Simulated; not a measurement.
# Ag8Te4, PBE: a self-consistent calculation at fixed positions

Program: an electronic-structure code (development build), plane waves with its own PAW datasets. The cell matches entry 2001429 of the Crystallography Open Database, at 1.002 times its volume per atom.

## Input

Lengths are in Å, energies in eV and positions fractional. Keys for the starting density, mixing and convergence are left out.

```yaml
crystal:
  lattice:
    - [3.125208, 0.0, 7.432615]
    - [0.0, 4.470644, 0.0]
    - [-8.16883, 0.0, 0.0]
  atoms:
    - { symbol: Ag, position: [0.37099, 0.1507, 0.35219] }
    - { symbol: Ag, position: [0.12901, 0.6507, 0.14781] }
    - { symbol: Ag, position: [0.62901, 0.8493, 0.64781] }
    - { symbol: Ag, position: [0.87099, 0.3493, 0.85219] }
    - { symbol: Ag, position: [0.99566, 0.8383, 0.66296] }
    - { symbol: Ag, position: [0.50434, 0.3383, 0.83704] }
    - { symbol: Ag, position: [0.00434, 0.1617, 0.33704] }
    - { symbol: Ag, position: [0.49566, 0.6617, 0.16296] }
    - { symbol: Te, position: [0.24247, 0.1584, 0.97068] }
    - { symbol: Te, position: [0.25753, 0.6584, 0.52932] }
    - { symbol: Te, position: [0.75753, 0.8416, 0.02932] }
    - { symbol: Te, position: [0.74247, 0.3416, 0.47068] }
kpoints:
  mp_grid: { grid: [3, 4, 3], shift: [0.5, 0.0, 0.0] }
magnetization:
  spin_polarized: false
scf:
  occupations: { method: fermi_dirac }
  lower_state_search: "off"
hamiltonian:
  pseudopotentials: { kind: paw }
  xc: pbe
basis:
  ecutwfc: 420
```

## Result

- Free energy: -88644.7869 eV per cell, -7387.0656 eV per atom (its zero depends on the PAW datasets)
- Energy extrapolated to zero smearing: -88644.7706 eV per cell
- Valence electrons: 216
- k-points at the start of the run: 15
- Spin: not polarised

Electrons near each atom are the smooth valence density's integral over a sphere (radii in Å: Ag 1.40, Te 1.40). The spheres may overlap, only waves up to 11 Å⁻¹ are summed, and the values aren't ionic charges.

| Atom | Electrons |
|---|---|
| Ag 1 | 18.05 |
| Ag 2 | 18.05 |
| Ag 3 | 18.05 |
| Ag 4 | 18.05 |
| Ag 5 | 17.99 |
| Ag 6 | 17.99 |
| Ag 7 | 17.99 |
| Ag 8 | 17.99 |
| Te 9 | 14.11 |
| Te 10 | 14.11 |
| Te 11 | 14.11 |
| Te 12 | 14.11 |

Long-wave Fourier components of the smooth valence density, as its integral over the cell times exp(-iG·r), in electrons:

| h k l | d, Å | Re | Im |
|---|---|---|---|
| 1 0 -1 | 6.760 | 26.7 | 0.00 |
| 1 0 1 | 4.491 | -33.1 | 0.00 |
| 0 1 1 | 3.844 | -12.4 | 0.00 |
| 0 1 -1 | 3.844 | -12.4 | 0.00 |
| 1 1 0 | 3.831 | 8.40 | 0.00 |
| 1 -1 0 | 3.831 | 8.40 | 0.00 |
| 0 0 2 | 3.765 | -1.45 | 0.00 |
| 1 1 -1 | 3.729 | 0.30 | 0.00 |
| 1 -1 -1 | 3.729 | -0.30 | 0.00 |
| 2 0 0 | 3.716 | 10.6 | 0.00 |
| 2 0 -2 | 3.380 | -14.3 | 0.00 |
| 1 1 1 | 3.168 | -27.5 | 0.00 |
| 1 -1 1 | 3.168 | 27.5 | 0.00 |
| 1 1 -2 | 3.002 | -34.1 | 0.00 |

This state isn't known to be the ground state.
